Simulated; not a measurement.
# Be4Mo4, PBE: a self-consistent calculation at fixed positions

Program: an electronic-structure code (development build), plane waves with its own PAW datasets. The cell is a known structure type with other elements put in, at an estimated volume. It was generated, and needn't be a real material.

## Input

Lengths are in Å, energies in eV and positions fractional. Keys for the starting density, mixing and convergence are left out.

```yaml
crystal:
  lattice:
    - [1.55996447, 2.70193942, 0.0]
    - [4.67989341, -2.70193942, 0.0]
    - [0.0, 0.0, 5.06377032]
  atoms:
    - { symbol: Be, position: [0.0, 0.33333, 0.0] }
    - { symbol: Be, position: [0.5, 0.83333, 0.0] }
    - { symbol: Be, position: [0.499995, 0.166665, 0.5] }
    - { symbol: Be, position: [0.999995, 0.666665, 0.5] }
    - { symbol: Mo, position: [0.0, 0.33333, 0.3777], spin: 2, spin_axis: [0.46938, 0.669, 0.5763] }
    - { symbol: Mo, position: [0.5, 0.83333, 0.3777], spin: 2, spin_axis: [0.57387, 0.02108, -0.81868] }
    - { symbol: Mo, position: [0.499995, 0.166665, 0.8777], spin: 2, spin_axis: [-0.80618, 0.09333, 0.58427] }
    - { symbol: Mo, position: [0.999995, 0.666665, 0.8777], spin: 2, spin_axis: [0.24764, -0.8095, 0.53234] }
kpoints:
  mp_grid: { grid: [6, 4, 4], shift: [0.5, 0.5, 0.5] }
magnetization:
  noncollinear: true
  spin_orbit: false
scf:
  occupations: { method: fermi_dirac }
hamiltonian:
  pseudopotentials: { kind: paw }
  xc: pbe
basis:
  ecutwfc: 420
```

## Result

- Free energy: -20173.6370 eV per cell, -2521.7046 eV per atom (its zero depends on the PAW datasets)
- Energy extrapolated to zero smearing: -20173.5892 eV per cell
- Valence electrons: 64
- k-points at the start of the run: 48
- Spin: spinor wavefunctions, with every site's spin moment under 0.01 μB

Electrons near each atom are the smooth valence density's integral over a sphere (radii in Å: Be 1.31, Mo 1.40). The spheres may overlap, only waves up to 11 Å⁻¹ are summed, and the values aren't ionic charges.

| Atom | Electrons |
|---|---|
| Be 1 | 4.96 |
| Be 2 | 4.96 |
| Be 3 | 4.96 |
| Be 4 | 4.96 |
| Mo 5 | 13.40 |
| Mo 6 | 13.40 |
| Mo 7 | 13.40 |
| Mo 8 | 13.40 |

Long-wave Fourier components of the smooth valence density, as its integral over the cell times exp(-iG·r), in electrons:

| h k l | d, Å | Re | Im |
|---|---|---|---|
| 1 1 0 | 2.702 | -14.9 | 0.00 |
| 1 -1 0 | 2.702 | -14.9 | 0.00 |
| 0 2 0 | 2.702 | -14.9 | 0.00 |
| 0 0 2 | 2.532 | 2.78 | 25.2 |
| 1 1 1 | 2.384 | -14.0 | 13.2 |
| 1 1 -1 | 2.384 | 14.0 | 13.2 |
| 1 -1 1 | 2.384 | 14.0 | -13.2 |
| 1 -1 -1 | 2.384 | -14.0 | -13.2 |
| 0 2 1 | 2.384 | 14.0 | -13.2 |
| 0 2 -1 | 2.384 | -14.0 | -13.2 |
| 1 1 2 | 1.847 | -0.39 | -7.54 |
| 1 1 -2 | 1.847 | -0.39 | 7.54 |
| 1 -1 2 | 1.847 | -0.39 | -7.54 |
| 1 -1 -2 | 1.847 | -0.39 | 7.54 |

This state isn't known to be the ground state.
